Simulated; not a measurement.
# Fe2Ge4, PBEsol: a self-consistent calculation at fixed positions

Program: an electronic-structure code (development build), plane waves with its own PAW datasets. The cell is a known structure type with other elements put in, at an estimated volume. It was generated, and needn't be a real material.

## Input

Lengths are in Å, energies in eV and positions fractional. Keys for the starting density, mixing and convergence are left out.

```yaml
crystal:
  lattice:
    - [3.230708, 0.0, 0.0]
    - [0.0, 4.482198, 0.0]
    - [0.0, 0.0, 5.254412]
  atoms:
    - { symbol: Fe, position: [0.0, 0.0, 0.0] }
    - { symbol: Fe, position: [0.5, 0.5, 0.5] }
    - { symbol: Ge, position: [0.0, 0.22, 0.36] }
    - { symbol: Ge, position: [0.5, 0.28, 0.86] }
    - { symbol: Ge, position: [0.0, 0.78, 0.64] }
    - { symbol: Ge, position: [0.5, 0.72, 0.14] }
kpoints:
  mp_grid: { grid: [6, 4, 4], shift: [0.5, 0.5, 0.0] }
magnetization:
  spin_polarized: false
scf:
  occupations: { method: fermi_dirac }
  lower_state_search: "off"
hamiltonian:
  pseudopotentials: { kind: paw }
  xc: pbesol
basis:
  ecutwfc: 420
```

## Result

- Free energy: -25907.4775 eV per cell, -4317.9129 eV per atom (its zero depends on the PAW datasets)
- Energy extrapolated to zero smearing: -25907.3911 eV per cell
- Valence electrons: 88
- k-points at the start of the run: 18
- Spin: not polarised

Electrons near each atom are the smooth valence density's integral over a sphere (radii in Å: Fe 1.40, Ge 1.40). The spheres may overlap, only waves up to 11 Å⁻¹ are summed, and the values aren't ionic charges.

| Atom | Electrons |
|---|---|
| Fe 1 | 17.25 |
| Fe 2 | 17.25 |
| Ge 3 | 13.67 |
| Ge 4 | 13.67 |
| Ge 5 | 13.67 |
| Ge 6 | 13.67 |

Long-wave Fourier components of the smooth valence density, as the integral over the cell of the density times exp(-iG·r), in electrons:

| h k l | d, Å | Re | Im |
|---|---|---|---|
| 0 1 1 | 3.410 | 19.8 | 0.00 |
| 0 1 -1 | 3.410 | 19.8 | 0.00 |
| 1 0 1 | 2.752 | -1.37 | 0.00 |
| 1 0 -1 | 2.752 | -1.37 | 0.00 |
| 0 0 2 | 2.627 | 14.5 | 0.00 |
| 1 1 0 | 2.621 | 27.9 | 0.00 |
| 1 -1 0 | 2.621 | 27.9 | 0.00 |
| 1 1 1 | 2.345 | -24.9 | 0.00 |
| 1 1 -1 | 2.345 | 24.9 | 0.00 |
| 1 -1 1 | 2.345 | 24.9 | 0.00 |
| 1 -1 -1 | 2.345 | -24.9 | 0.00 |
| 0 1 2 | 2.267 | 31.0 | 0.00 |
| 0 1 -2 | 2.267 | -31.0 | 0.00 |
| 0 2 0 | 2.241 | -11.1 | 0.00 |

This state isn't known to be the ground state. Spin polarisation was switched off, and a magnetic state may lie much lower.
